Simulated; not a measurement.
# S4Al2Hg2, a composed functional: a self-consistent calculation at fixed positions

Program: an electronic-structure code (development build), plane waves with its own PAW datasets. The cell is a known structure type with other elements put in, at an estimated volume. It was generated, and needn't be a real material.

## Input

Lengths are in Å, energies in eV and positions fractional. Keys for the starting density, mixing and convergence are left out.

```yaml
crystal:
  lattice:
    - [0.0, 5.564242, 0.0]
    - [5.564242, 0.0, 0.0]
    - [2.782121, 2.782121, -5.457398]
  atoms:
    - { symbol: S, position: [0.375, 0.395, 0.75] }
    - { symbol: S, position: [0.605, 0.125, 0.25] }
    - { symbol: S, position: [0.875, 0.855, 0.75] }
    - { symbol: S, position: [0.145, 0.625, 0.25] }
    - { symbol: Al, position: [0.5, 0.5, 0.0] }
    - { symbol: Al, position: [0.25, 0.75, 0.5] }
    - { symbol: Hg, position: [0.0, 0.0, 0.0] }
    - { symbol: Hg, position: [0.75, 0.25, 0.5] }
kpoints:
  mp_grid: { grid: [4, 4, 4], shift: [0.0, 0.0, 0.5] }
magnetization:
  spin_polarized: false
scf:
  occupations: { method: fermi_dirac }
  lower_state_search: "off"
hamiltonian:
  pseudopotentials: { kind: paw }
  xc:
    exchange: { pbe: { weight: 1.0, kappa: 1.098, mu: 0.1919 } }
    correlation: pbesol
basis:
  ecutwfc: 420
```

## Result

- Free energy: -32258.5313 eV per cell, -4032.3164 eV per atom (its zero depends on the PAW datasets)
- Energy extrapolated to zero smearing: -32258.4671 eV per cell
- Valence electrons: 70
- k-points at the start of the run: 11
- Spin: not polarised

Electrons near each atom are the smooth valence density's integral over a sphere (radii in Å: S 1.32, Al 1.40, Hg 1.40). The spheres may overlap, only waves up to 11 Å⁻¹ are summed, and the values aren't ionic charges.

| Atom | Electrons |
|---|---|
| S 1 | 5.53 |
| S 2 | 5.53 |
| S 3 | 5.53 |
| S 4 | 5.53 |
| Al 5 | 2.27 |
| Al 6 | 2.27 |
| Hg 7 | 18.82 |
| Hg 8 | 18.82 |

Long-wave Fourier components of the smooth valence density, as its integral over the cell times exp(-iG·r), in electrons:

| h k l | d, Å | Re | Im |
|---|---|---|---|
| 0 1 0 | 4.957 | 14.2 | -14.2 |
| 0 1 1 | 4.957 | 14.2 | 14.2 |
| 1 0 0 | 4.957 | 14.2 | 14.2 |
| 1 0 1 | 4.957 | 14.2 | -14.2 |
| 1 1 0 | 3.192 | 27.4 | 11.6 |
| 1 1 2 | 3.192 | 27.4 | -11.6 |
| 1 -1 1 | 3.192 | 27.4 | 11.6 |
| 1 -1 -1 | 3.192 | 27.4 | -11.6 |
| 0 1 2 | 3.045 | 12.7 | -12.7 |
| 0 1 -1 | 3.045 | 12.7 | 12.7 |
| 1 0 2 | 3.045 | 12.7 | 12.7 |
| 1 0 -1 | 3.045 | 12.7 | -12.7 |
| 0 2 1 | 2.782 | 15.0 | 0.00 |
| 2 0 1 | 2.782 | 15.0 | 0.00 |

This state isn't known to be the ground state.
